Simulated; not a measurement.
# Rh6W2, PBE: a self-consistent calculation at fixed positions

Program: an electronic-structure code (development build), plane waves with its own PAW datasets. The cell is a known structure type with other elements put in, then strained and with its atoms displaced. It was generated, and needn't be a real material.

## Input

Lengths are in Å, energies in eV and positions fractional. Keys for the starting density, mixing and convergence are left out.

```yaml
crystal:
  lattice:
    - [5.262071, 0.003421, 0.03176]
    - [-2.628072, 4.506429, -0.046601]
    - [0.025368, -0.028335, 4.15912]
  atoms:
    - { symbol: Rh, position: [0.854676, 0.693843, 0.205161] }
    - { symbol: Rh, position: [0.182881, 0.843588, 0.778044] }
    - { symbol: Rh, position: [0.322878, 0.150961, 0.21739] }
    - { symbol: Rh, position: [0.147093, 0.31992, 0.758711] }
    - { symbol: Rh, position: [0.854958, 0.151188, 0.21272] }
    - { symbol: Rh, position: [0.657452, 0.84582, 0.733016] }
    - { symbol: W, position: [0.335306, 0.671415, 0.198599] }
    - { symbol: W, position: [0.68706, 0.341906, 0.685315] }
kpoints:
  mp_grid: { grid: [4, 4, 4], shift: [0.5, 0.5, 0.0] }
magnetization:
  spin_polarized: false
scf:
  occupations: { method: fermi_dirac }
  lower_state_search: "off"
hamiltonian:
  pseudopotentials: { kind: paw }
  xc: pbe
basis:
  ecutwfc: 420
```

## Result

- Free energy: -59183.2841 eV per cell, -7397.9105 eV per atom (its zero depends on the PAW datasets)
- Energy extrapolated to zero smearing: -59183.2078 eV per cell
- Valence electrons: 130
- k-points at the start of the run: 32
- Spin: not polarised

Electrons near each atom are the smooth valence density's integral over a sphere (radii in Å: Rh 1.40, W 1.40). The spheres may overlap, only waves up to 11 Å⁻¹ are summed, and the values aren't ionic charges.

| Atom | Electrons |
|---|---|
| Rh 1 | 17.17 |
| Rh 2 | 17.38 |
| Rh 3 | 17.19 |
| Rh 4 | 17.20 |
| Rh 5 | 17.28 |
| Rh 6 | 17.16 |
| W 7 | 13.19 |
| W 8 | 12.88 |

Long-wave Fourier components of the smooth valence density, as the integral over the cell of the density times exp(-iG·r), in electrons:

| h k l | d, Å | Re | Im |
|---|---|---|---|
| 1 0 0 | 4.547 | 7.79 | -1.96 |
| 1 -1 0 | 4.542 | 2.92 | 2.97 |
| 0 1 0 | 4.508 | 10.2 | 1.32 |
| 0 0 1 | 4.159 | 10.3 | 0.55 |
| 1 -1 1 | 3.094 | -5.77 | -4.08 |
| 0 1 -1 | 3.078 | 5.79 | 5.42 |
| 1 0 1 | 3.074 | 8.17 | -7.83 |
| 1 0 -1 | 3.063 | 0.07 | -3.43 |
| 1 -1 -1 | 3.041 | 8.11 | 4.54 |
| 0 1 1 | 3.036 | -1.15 | 1.99 |
| 2 -1 0 | 2.631 | -5.92 | 1.98 |
| 1 1 0 | 2.611 | -6.02 | -3.76 |
| 1 -2 0 | 2.608 | -6.10 | 2.22 |
| 2 0 0 | 2.274 | -25.3 | 1.68 |

This state isn't known to be the ground state.
